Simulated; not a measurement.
# B4Y2Co6, r2SCAN: a self-consistent calculation at fixed positions

Program: an electronic-structure code (development build), plane waves with its own PAW datasets. The cell is a slab in vacuum. It was generated, and needn't be a real material.

## Input

Lengths are in Å, energies in eV and positions fractional. Keys for the starting density, mixing and convergence are left out.

```yaml
crystal:
  lattice:
    - [3.252247, 0.0, 0.0]
    - [-0.080292, 5.028587, 0.0]
    - [0.0, 0.0, 17.607015]
  atoms:
    - { symbol: B, position: [0.978782, 0.072761, 0.144151] }
    - { symbol: B, position: [0.093654, 0.503202, 0.379119] }
    - { symbol: B, position: [0.007453, 0.566246, 0.052899] }
    - { symbol: B, position: [0.00234, 0.025741, 0.282054] }
    - { symbol: "Y", position: [0.91616, 0.521005, 0.220819] }
    - { symbol: "Y", position: [0.006509, 0.947624, 0.4621] }
    - { symbol: Co, position: [0.542414, 0.058718, 0.211805] }
    - { symbol: Co, position: [0.596184, 0.472185, 0.47294] }
    - { symbol: Co, position: [0.557788, 0.347103, 0.093495] }
    - { symbol: Co, position: [0.607282, 0.729389, 0.335622] }
    - { symbol: Co, position: [0.470151, 0.816693, 0.079908] }
    - { symbol: Co, position: [0.53372, 0.267888, 0.34391] }
kpoints:
  mp_grid: { grid: [6, 4, 1], shift: [0.5, 0.5, 0.0] }
magnetization:
  spin_polarized: false
scf:
  occupations: { method: gaussian, width: 0.1519 }
  lower_state_search: "off"
hamiltonian:
  pseudopotentials: { kind: paw }
  xc: r2scan
basis:
  ecutwfc: 500
```

## Result

- Free energy: -39130.1628 eV per cell, -3260.8469 eV per atom (its zero depends on the PAW datasets)
- Energy extrapolated to zero smearing: -39130.0978 eV per cell
- Valence electrons: 136
- k-points at the start of the run: 12
- Spin: not polarised

Electrons near each atom are the smooth valence density's integral over a sphere (radii in Å: B 1.15, Y 1.40, Co 1.39). The spheres may overlap, only waves up to 11 Å⁻¹ are summed, and the values aren't ionic charges.

| Atom | Electrons |
|---|---|
| B 1 | 2.88 |
| B 2 | 2.87 |
| B 3 | 2.67 |
| B 4 | 2.81 |
| Y 5 | 9.13 |
| Y 6 | 8.90 |
| Co 7 | 17.52 |
| Co 8 | 16.48 |
| Co 9 | 16.99 |
| Co 10 | 17.10 |
| Co 11 | 16.72 |
| Co 12 | 17.12 |

Long-wave Fourier components of the smooth valence density, as its integral over the cell times exp(-iG·r), in electrons:

| h k l | d, Å | Re | Im |
|---|---|---|---|
| 0 0 1 | 17.607 | -8.36 | -86.2 |
| 0 0 2 | 8.803 | 0.61 | -0.92 |
| 0 0 3 | 5.869 | -3.99 | -31.7 |
| 0 1 0 | 5.029 | -7.64 | -3.50 |
| 0 1 1 | 4.835 | 5.25 | -0.01 |
| 0 1 -1 | 4.835 | 14.6 | 3.48 |
| 0 0 4 | 4.402 | -7.45 | -16.1 |
| 0 1 2 | 4.367 | -16.9 | -1.69 |
| 0 1 -2 | 4.367 | -13.3 | 13.4 |
| 0 1 3 | 3.819 | 1.47 | 20.6 |
| 0 1 -3 | 3.819 | -5.11 | -5.36 |
| 0 0 5 | 3.521 | -27.0 | -9.83 |
| 0 1 4 | 3.312 | 11.0 | 8.63 |
| 0 1 -4 | 3.312 | -7.04 | -4.19 |

This state isn't known to be the ground state.
